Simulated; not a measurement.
# Sn2PrNi2, LDA: a self-consistent calculation at fixed positions

Program: an electronic-structure code (development build), plane waves with its own PAW datasets. The cell is a slab in vacuum. It was generated, and needn't be a real material.

## Input

Lengths are in Å, energies in eV and positions fractional. Keys for the starting density, mixing and convergence are left out.

```yaml
crystal:
  lattice:
    - [4.462693, 0.0, 0.0]
    - [0.031415, 4.519363, 0.0]
    - [0.0, 0.0, 20.960335]
  atoms:
    - { symbol: Sn, position: [0.689216, 0.269885, 0.40552787], spin: 0.0 }
    - { symbol: Sn, position: [0.687602, 0.295331, 0.54494002], spin: 0.0 }
    - { symbol: Pr, position: [0.248917, 0.820758, 0.45533], spin: 2.0 }
    - { symbol: Ni, position: [0.224307, 0.372594, 0.59101058], spin: 2.0 }
    - { symbol: Ni, position: [0.762494, 0.870655, 0.59447213], spin: 2.0 }
kpoints:
  mp_grid: { grid: [4, 4, 1], shift: [0.0, 0.5, 0.0] }
magnetization:
  spin_polarized: true
  magnetic_field: -17.91
scf:
  occupations: { method: gaussian, width: 0.0802 }
hamiltonian:
  pseudopotentials: { kind: paw }
  xc: lda
efield:
  axis: 3
  dipole_correction: true
basis:
  ecutwfc: 420
```

## Result

- Free energy: -30053.6448 eV per cell, -6010.7290 eV per atom (its zero depends on the PAW datasets)
- Energy extrapolated to zero smearing: -30053.6155 eV per cell
- Valence electrons: 77
- k-points at the start of the run: 8
- Spin: collinear
- Total spin moment of the cell: about -1.9 μB

Electrons near each atom are the smooth valence density's integral over a sphere (radii in Å: Sn 1.40, Pr 1.40, Ni 1.38). The spheres may overlap, only waves up to 11 Å⁻¹ are summed, and the values aren't ionic charges. The spin moments are the program's own, from other spheres that don't overlap.

| Atom | Electrons | Spin moment, μB |
|---|---|---|
| Sn 1 | 12.28 | 0.01 |
| Sn 2 | 12.62 | 0.00 |
| Pr 3 | 10.35 | -2.15 |
| Ni 4 | 17.38 | 0.15 |
| Ni 5 | 17.41 | 0.14 |

Long-wave Fourier components of the smooth valence density, as its integral over the cell times exp(-iG·r), in electrons:

| h k l | d, Å | Re | Im |
|---|---|---|---|
| 0 0 1 | 20.960 | -66.8 | 12.3 |
| 0 0 2 | 10.480 | 40.1 | -20.7 |
| 0 0 3 | 6.987 | -6.91 | 22.5 |
| 0 0 4 | 5.240 | -21.6 | -17.5 |
| 0 1 0 | 4.519 | -0.76 | -13.2 |
| 1 0 0 | 4.463 | -4.31 | 11.5 |
| 0 1 1 | 4.418 | -0.56 | 10.4 |
| 0 1 -1 | 4.418 | 1.92 | 12.2 |
| 1 0 1 | 4.365 | 4.16 | -6.34 |
| 1 0 -1 | 4.365 | 3.86 | -12.5 |
| 0 0 5 | 4.192 | 37.3 | 7.52 |
| 0 1 2 | 4.150 | 0.23 | -4.36 |
| 0 1 -2 | 4.150 | -1.13 | -8.49 |
| 1 0 2 | 4.106 | -2.44 | -0.51 |

This state isn't known to be the ground state. An open f shell has many self-consistent states, and a run often ends in a higher one.
